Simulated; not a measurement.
# Gd2P2O8, PBE: a self-consistent calculation at fixed positions

Program: an electronic-structure code (development build), plane waves with its own PAW datasets. The cell is a known structure type with other elements put in, then strained and with its atoms displaced. It was generated, and needn't be a real material.

## Input

Lengths are in Å, energies in eV and positions fractional. Keys for the starting density, mixing and convergence are left out.

```yaml
crystal:
  lattice:
    - [-3.598405, 3.683214, 3.123761]
    - [3.691388, -3.793499, 3.355644]
    - [3.7482, 3.943293, -3.249571]
  atoms:
    - { symbol: Gd, position: [0.006029, 0.996793, 0.000242] }
    - { symbol: Gd, position: [0.732352, 0.235957, 0.488796] }
    - { symbol: P, position: [0.488088, 0.504706, 0.998395] }
    - { symbol: P, position: [0.25301, 0.743057, 0.505478] }
    - { symbol: O, position: [0.516716, 0.340053, 0.190671] }
    - { symbol: O, position: [0.096913, 0.411, 0.308104] }
    - { symbol: O, position: [0.157161, 0.323109, 0.822617] }
    - { symbol: O, position: [0.087334, 0.762446, 0.682004] }
    - { symbol: O, position: [0.245207, 0.926027, 0.325537] }
    - { symbol: O, position: [0.656394, 0.481515, 0.800731] }
    - { symbol: O, position: [0.588461, 0.931988, 0.684588] }
    - { symbol: O, position: [0.659154, 0.851219, 0.175793] }
kpoints:
  mp_grid: { grid: [4, 4, 4], shift: [0.0, 0.5, 0.5] }
magnetization:
  spin_polarized: false
scf:
  occupations: { method: fermi_dirac }
  lower_state_search: "off"
hamiltonian:
  pseudopotentials: { kind: paw }
  xc: pbe
basis:
  ecutwfc: 420
```

## Result

- Free energy: -24710.5768 eV per cell, -2059.2147 eV per atom (its zero depends on the PAW datasets)
- Energy extrapolated to zero smearing: -24709.7024 eV per cell
- Valence electrons: 94
- k-points at the start of the run: 32
- Spin: not polarised

Electrons near each atom are the smooth valence density's integral over a sphere (radii in Å: Gd 1.40, P 1.39, O 0.95). The spheres may overlap, only waves up to 11 Å⁻¹ are summed, and the values aren't ionic charges.

| Atom | Electrons |
|---|---|
| Gd 1 | 15.60 |
| Gd 2 | 15.63 |
| P 3 | 6.34 |
| P 4 | 6.72 |
| O 5 | 5.59 |
| O 6 | 5.67 |
| O 7 | 5.73 |
| O 8 | 5.71 |
| O 9 | 5.60 |
| O 10 | 5.62 |
| O 11 | 5.72 |
| O 12 | 5.67 |

Long-wave Fourier components of the smooth valence density, as its integral over the cell times exp(-iG·r), in electrons:

| h k l | d, Å | Re | Im |
|---|---|---|---|
| 0 0 1 | 5.431 | -0.31 | -0.76 |
| 1 -1 0 | 5.216 | -0.39 | -0.89 |
| 0 1 -1 | 5.019 | 8.81 | 8.69 |
| 0 1 0 | 4.955 | 10.2 | -9.05 |
| 1 0 0 | 4.852 | 5.56 | 6.68 |
| 1 0 -1 | 4.812 | 10.2 | -9.41 |
| 1 -1 1 | 3.809 | 37.1 | 1.92 |
| 1 -1 -1 | 3.716 | 34.8 | 0.60 |
| 1 1 -1 | 3.237 | -0.82 | -2.34 |
| 0 1 -2 | 3.065 | 2.27 | -1.55 |
| 0 1 1 | 3.021 | 0.77 | 2.66 |
| 1 0 1 | 3.021 | 4.44 | -2.49 |
| 1 -2 1 | 3.019 | 1.12 | -0.40 |
| 1 0 -2 | 2.992 | 2.49 | 1.84 |

This state isn't known to be the ground state.
